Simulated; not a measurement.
# SrGa4, r2SCAN: a self-consistent calculation at fixed positions

Program: an electronic-structure code (development build), plane waves with its own PAW datasets. The cell is a slab in vacuum. It was generated, and needn't be a real material.

## Input

Lengths are in Å, energies in eV and positions fractional. Keys for the starting density, mixing and convergence are left out.

```yaml
crystal:
  lattice:
    - [4.39136, 0.0, 0.0]
    - [0.055394, -4.49805, 0.0]
    - [0.0, 0.0, 13.753812]
  atoms:
    - { symbol: Sr, position: [0.192863, 0.204075, 0.14725] }
    - { symbol: Ga, position: [0.720379, 0.661948, 0.240342] }
    - { symbol: Ga, position: [0.669705, 0.684318, 0.044632] }
    - { symbol: Ga, position: [0.725298, 0.215034, 0.327635] }
    - { symbol: Ga, position: [0.261785, 0.642704, 0.330972] }
kpoints:
  mp_grid: { grid: [4, 4, 1], shift: [0.5, 0.0, 0.0] }
magnetization:
  spin_polarized: false
scf:
  occupations: { method: fermi_dirac }
  lower_state_search: "off"
hamiltonian:
  pseudopotentials: { kind: paw }
  xc: r2scan
basis:
  ecutwfc: 500
```

## Result

- Free energy: -18714.7602 eV per cell, -3742.9520 eV per atom (its zero depends on the PAW datasets)
- Energy extrapolated to zero smearing: -18714.7074 eV per cell
- Valence electrons: 62
- k-points at the start of the run: 8
- Spin: not polarised

Electrons near each atom are the smooth valence density's integral over a sphere (radii in Å: Sr 1.40, Ga 1.40). The spheres may overlap, only waves up to 11 Å⁻¹ are summed, and the values aren't ionic charges.

| Atom | Electrons |
|---|---|
| Sr 1 | 8.01 |
| Ga 2 | 12.25 |
| Ga 3 | 11.70 |
| Ga 4 | 11.90 |
| Ga 5 | 11.89 |

Long-wave Fourier components of the smooth valence density, as its integral over the cell times exp(-iG·r), in electrons:

| h k l | d, Å | Re | Im |
|---|---|---|---|
| 0 0 1 | 13.754 | 6.54 | -46.1 |
| 0 0 2 | 6.877 | -17.1 | 4.31 |
| 0 0 3 | 4.585 | 20.6 | 1.94 |
| 0 1 0 | 4.498 | -12.5 | 10.6 |
| 1 0 0 | 4.391 | -7.36 | 13.8 |
| 0 1 1 | 4.275 | 3.70 | 16.1 |
| 0 1 -1 | 4.275 | -6.17 | -2.01 |
| 1 0 1 | 4.183 | 5.74 | 9.96 |
| 1 0 -1 | 4.183 | -10.9 | 2.52 |
| 0 1 2 | 3.764 | 5.66 | -0.11 |
| 0 1 -2 | 3.764 | 1.34 | 4.43 |
| 1 0 2 | 3.701 | -0.43 | -2.25 |
| 1 0 -2 | 3.701 | -2.72 | -0.22 |
| 0 0 4 | 3.438 | 1.18 | -21.3 |

This state isn't known to be the ground state.
